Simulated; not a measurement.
# TiTe2, a composed functional: a self-consistent calculation at fixed positions

Program: an electronic-structure code (development build), plane waves with its own PAW datasets. The cell is a known structure type with other elements put in, at an estimated volume. It was generated, and needn't be a real material.

## Input

Lengths are in Å, energies in eV and positions fractional. Keys for the starting density, mixing and convergence are left out.

```yaml
crystal:
  lattice:
    - [1.9632796, 3.40049583, 0.0]
    - [-1.9632796, 3.40049583, 0.0]
    - [0.0, 0.0, 5.38694233]
  atoms:
    - { symbol: Ti, position: [0.0, 0.0, 0.0] }
    - { symbol: Te, position: [0.33333, 0.33334, 0.25] }
    - { symbol: Te, position: [0.66667, 0.66666, 0.75] }
kpoints:
  mp_grid: { grid: [5, 5, 4], shift: [0.0, 0.0, 0.0] }
magnetization:
  spin_polarized: false
scf:
  occupations: { method: tetrahedron }
  lower_state_search: "off"
hamiltonian:
  pseudopotentials: { kind: paw }
  xc: { exchange: r2scan, correlation: pbe }
basis:
  ecutwfc: 500
```

## Result

- Free energy: -16494.5445 eV per cell, -5498.1815 eV per atom (its zero depends on the PAW datasets)
- Valence electrons: 44
- k-points at the start of the run: 17
- Spin: not polarised

Electrons near each atom are the smooth valence density's integral over a sphere (radii in Å: Ti 1.40, Te 1.40). The spheres may overlap, only waves up to 11 Å⁻¹ are summed, and the values aren't ionic charges.

| Atom | Electrons |
|---|---|
| Ti 1 | 11.10 |
| Te 2 | 14.33 |
| Te 3 | 14.33 |

Long-wave Fourier components of the smooth valence density, as its integral over the cell times exp(-iG·r), in electrons:

| h k l | d, Å | Re | Im |
|---|---|---|---|
| 0 0 1 | 5.387 | 9.94 | 0.00 |
| 0 1 0 | 3.401 | -2.46 | 0.00 |
| 1 0 0 | 3.401 | -2.46 | 0.00 |
| 1 1 0 | 3.401 | -2.46 | 0.00 |
| 0 1 1 | 2.876 | -8.73 | 0.00 |
| 0 1 -1 | 2.876 | 22.7 | 0.00 |
| 1 0 1 | 2.876 | -8.73 | 0.00 |
| 1 0 -1 | 2.876 | 22.7 | 0.00 |
| 1 1 1 | 2.876 | 22.7 | 0.00 |
| 1 1 -1 | 2.876 | -8.73 | 0.00 |
| 0 0 2 | 2.693 | -10.4 | 0.00 |
| 0 1 2 | 2.111 | 11.5 | 0.00 |
| 0 1 -2 | 2.111 | 11.6 | 0.00 |
| 1 0 2 | 2.111 | 11.5 | 0.00 |

This state isn't known to be the ground state.
